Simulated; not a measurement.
# Y2Si4Rh4, r2SCAN: a self-consistent calculation at fixed positions

Program: an electronic-structure code (development build), plane waves with its own PAW datasets. The cell is a crystal's, with a point defect. It was generated, and needn't be a real material.

## Input

Lengths are in Å, energies in eV and positions fractional. Keys for the starting density, mixing and convergence are left out.

```yaml
crystal:
  lattice:
    - [-2.078325, 2.004117, 4.961561]
    - [4.122979, 0.013347, -0.019044]
    - [0.026695, 8.31505, -0.110121]
  atoms:
    - { symbol: "Y", position: [0.00087, 0.088586, 0.992636] }
    - { symbol: "Y", position: [0.03463, 0.008238, 0.484054] }
    - { symbol: Si, position: [0.457499, 0.264713, 0.627483] }
    - { symbol: Rh, position: [0.535344, 0.323976, 0.097112] }
    - { symbol: Rh, position: [0.48031, 0.796389, 0.906066] }
    - { symbol: Rh, position: [0.474816, 0.718234, 0.395928] }
    - { symbol: Si, position: [0.728547, 0.287964, 0.323877] }
    - { symbol: Si, position: [0.75111, 0.320138, 0.779597] }
    - { symbol: Rh, position: [0.246604, 0.596756, 0.180133] }
    - { symbol: Si, position: [0.234529, 0.57432, 0.698061] }
kpoints:
  mp_grid: { grid: [4, 5, 3], shift: [0.5, 0.5, 0.0] }
magnetization:
  spin_polarized: false
scf:
  occupations: { method: fermi_dirac }
  lower_state_search: "off"
hamiltonian:
  pseudopotentials: { kind: paw }
  xc: r2scan
basis:
  ecutwfc: 500
```

## Result

- Free energy: -35939.8606 eV per cell, -3593.9861 eV per atom (its zero depends on the PAW datasets)
- Energy extrapolated to zero smearing: -35939.7691 eV per cell
- Valence electrons: 106
- k-points at the start of the run: 30
- Spin: not polarised

Electrons near each atom are the smooth valence density's integral over a sphere (radii in Å: Y 1.40, Si 1.40, Rh 1.40). The spheres may overlap, only waves up to 11 Å⁻¹ are summed, and the values aren't ionic charges.

| Atom | Electrons |
|---|---|
| Y 1 | 8.89 |
| Y 2 | 8.85 |
| Si 3 | 3.77 |
| Rh 4 | 16.59 |
| Rh 5 | 16.85 |
| Rh 6 | 16.66 |
| Si 7 | 3.73 |
| Si 8 | 3.92 |
| Rh 9 | 16.88 |
| Si 10 | 3.95 |

Long-wave Fourier components of the smooth valence density, as its integral over the cell times exp(-iG·r), in electrons:

| h k l | d, Å | Re | Im |
|---|---|---|---|
| 0 0 1 | 7.745 | 16.0 | -18.9 |
| 1 0 1 | 5.120 | -19.0 | 5.98 |
| 1 0 0 | 4.978 | -28.5 | -15.0 |
| 0 0 2 | 3.873 | 13.3 | 3.56 |
| 1 -1 0 | 3.822 | -0.58 | 23.1 |
| 1 0 2 | 3.799 | -6.64 | -3.82 |
| 0 1 0 | 3.797 | -5.75 | 12.1 |
| 1 0 -1 | 3.630 | -0.54 | -6.94 |
| 0 1 1 | 3.627 | -2.72 | 5.90 |
| 1 -1 1 | 3.620 | -2.75 | 0.03 |
| 1 -1 -1 | 3.262 | -8.14 | -2.00 |
| 0 1 -1 | 3.226 | -5.23 | -19.8 |
| 0 1 2 | 2.936 | -7.93 | 11.4 |
| 1 -1 2 | 2.918 | -7.97 | -1.70 |

This state isn't known to be the ground state.
